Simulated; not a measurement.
# V4Si2O8, PBE +U: a self-consistent calculation at fixed positions

Program: an electronic-structure code (development build), plane waves with its own PAW datasets. The cell is a known structure type with other elements put in, at an estimated volume. It was generated, and needn't be a real material.

## Input

Lengths are in Å, energies in eV and positions fractional. Keys for the starting density, mixing and convergence are left out.

```yaml
crystal:
  lattice:
    - [-2.92482707, 0.0, 4.91772397]
    - [2.92482707, 0.0, 4.91772397]
    - [2.92482707, 5.7285194, 0.0]
  atoms:
    - { symbol: V, position: [0.48148, 0.48148, 0.25], spin: -1.0 }
    - { symbol: V, position: [0.76852, 0.76852, 0.25], spin: 1.0 }
    - { symbol: V, position: [0.51852, 0.51852, 0.75], spin: -1.0 }
    - { symbol: V, position: [0.23148, 0.23148, 0.75], spin: 1.0 }
    - { symbol: Si, position: [0.125, 0.125, 0.25] }
    - { symbol: Si, position: [0.875, 0.875, 0.75] }
    - { symbol: O, position: [0.3222, 0.1386, 0.0968] }
    - { symbol: O, position: [0.1386, 0.3222, 0.4032] }
    - { symbol: O, position: [0.2646, 0.7746, 0.4032] }
    - { symbol: O, position: [0.7746, 0.2646, 0.0968] }
    - { symbol: O, position: [0.6778, 0.8614, 0.9032] }
    - { symbol: O, position: [0.8614, 0.6778, 0.5968] }
    - { symbol: O, position: [0.7354, 0.2254, 0.5968] }
    - { symbol: O, position: [0.2254, 0.7354, 0.9032] }
kpoints:
  mp_grid: { grid: [4, 4, 3], shift: [0.5, 0.5, 0.5] }
magnetization:
  spin_polarized: true
scf:
  occupations: { method: fermi_dirac }
  lower_state_search: "off"
hamiltonian:
  pseudopotentials: { kind: paw }
  xc: pbe
  hubbard:
    projectors: all-electron-ortho-atomic
    sites: [{ species: V, l: d, u_eff: 6.81 }]
basis:
  ecutwfc: 420
```

## Result

- Free energy: -17459.1292 eV per cell, -1247.0807 eV per atom (its zero depends on the PAW datasets)
- Valence electrons: 108
- Spin: collinear
- Total spin moment of the cell: about 0.0 μB

Electrons near each atom are the smooth valence density's integral over a sphere (radii in Å: V 1.40, Si 1.40, O 0.95). The spheres may overlap, only waves up to 11 Å⁻¹ are summed, and the values aren't ionic charges. The spin moments are the program's own, from other spheres that don't overlap.

| Atom | Electrons | Spin moment, μB |
|---|---|---|
| V 1 | 12.08 | -2.18 |
| V 2 | 12.08 | 2.18 |
| V 3 | 12.08 | -2.18 |
| V 4 | 12.08 | 2.18 |
| Si 5 | 6.48 | 0.00 |
| Si 6 | 6.48 | 0.00 |
| O 7 | 5.84 | -0.02 |
| O 8 | 5.84 | -0.02 |
| O 9 | 5.84 | 0.02 |
| O 10 | 5.84 | 0.02 |
| O 11 | 5.84 | -0.02 |
| O 12 | 5.84 | -0.02 |
| O 13 | 5.84 | 0.02 |
| O 14 | 5.84 | 0.02 |

Long-wave Fourier components of the smooth valence density, as its integral over the cell times exp(-iG·r), in electrons:

| h k l | d, Å | Re | Im |
|---|---|---|---|
| 0 1 0 | 4.604 | -12.3 | 0.00 |
| 0 1 1 | 4.604 | 12.3 | 0.00 |
| 1 0 0 | 4.604 | -12.3 | 0.00 |
| 1 0 -1 | 4.604 | -12.3 | 0.00 |
| 1 1 1 | 3.731 | -0.12 | 0.00 |
| 1 1 -1 | 3.731 | 0.12 | 0.00 |
| 0 1 2 | 3.041 | -1.55 | 0.00 |
| 0 1 -1 | 3.041 | 1.55 | 0.00 |
| 1 0 1 | 3.041 | -1.55 | 0.00 |
| 1 0 -2 | 3.041 | -1.55 | 0.00 |
| 0 0 2 | 2.864 | -21.6 | 0.00 |
| 1 2 0 | 2.775 | -25.8 | 0.00 |
| 1 2 1 | 2.775 | -25.8 | 0.00 |
| 2 1 0 | 2.775 | -25.8 | 0.00 |

This state isn't known to be the ground state.
